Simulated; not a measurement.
# Rh4Nd2, r2SCAN: a self-consistent calculation at fixed positions

Program: an electronic-structure code (development build), plane waves with its own PAW datasets. The cell is a known structure type with other elements put in, at an estimated volume. It was generated, and needn't be a real material.

## Input

Lengths are in Å, energies in eV and positions fractional. Keys for the starting density, mixing and convergence are left out.

```yaml
crystal:
  lattice:
    - [0.0, 3.793854, 3.793854]
    - [3.793854, 0.0, 3.793854]
    - [3.793854, 3.793854, 0.0]
  atoms:
    - { symbol: Rh, position: [0.625, 0.625, 0.625] }
    - { symbol: Rh, position: [0.125, 0.625, 0.625] }
    - { symbol: Rh, position: [0.625, 0.625, 0.125] }
    - { symbol: Rh, position: [0.625, 0.125, 0.625] }
    - { symbol: Nd, position: [0.0, 0.0, 0.0] }
    - { symbol: Nd, position: [0.25, 0.25, 0.25] }
kpoints:
  mp_grid: { grid: [4, 4, 4], shift: [0.0, 0.0, 0.0] }
magnetization:
  spin_polarized: false
scf:
  occupations: { method: fermi_dirac, width: 0.1255 }
  lower_state_search: standard
hamiltonian:
  pseudopotentials: { kind: paw }
  xc: r2scan
basis:
  ecutwfc: 500
```

## Result

- Free energy: -40350.6294 eV per cell, -6725.1049 eV per atom (its zero depends on the PAW datasets)
- Energy extrapolated to zero smearing: -40350.1341 eV per cell
- Valence electrons: 96
- k-points at the start of the run: 36 (the crystal's symmetry wasn't imposed)
- Spin: not polarised

Electrons near each atom are the smooth valence density's integral over a sphere (radii in Å: Rh 1.40, Nd 1.40). The spheres may overlap, only waves up to 11 Å⁻¹ are summed, and the values aren't ionic charges.

| Atom | Electrons |
|---|---|
| Rh 1 | 16.38 |
| Rh 2 | 16.38 |
| Rh 3 | 16.38 |
| Rh 4 | 16.38 |
| Nd 5 | 11.62 |
| Nd 6 | 11.62 |

Long-wave Fourier components of the smooth valence density, as the integral over the cell of the density times exp(-iG·r), in electrons:

| h k l | d, Å | Re | Im |
|---|---|---|---|
| 0 0 1 | 4.381 | -9.78 | 9.78 |
| 0 1 0 | 4.381 | -9.77 | 9.77 |
| 1 0 0 | 4.381 | -9.78 | 9.78 |
| 1 1 1 | 4.381 | -9.78 | -9.78 |
| 1 2 1 | 2.683 | 11.0 | 0.00 |
| 2 1 1 | 2.683 | 11.0 | 0.00 |
| 0 1 -1 | 2.683 | 11.0 | 0.00 |
| 1 0 -1 | 2.683 | 11.0 | 0.00 |
| 1 1 2 | 2.683 | 11.0 | 0.00 |
| 1 -1 0 | 2.683 | 11.0 | 0.00 |
| 0 1 2 | 2.288 | 15.7 | 15.7 |
| 0 2 1 | 2.288 | 15.7 | 15.7 |
| 1 0 2 | 2.288 | 15.7 | 15.7 |
| 1 1 -1 | 2.288 | 15.7 | -15.7 |

This state isn't known to be the ground state. Spin polarisation was switched off, and a magnetic state may lie much lower.
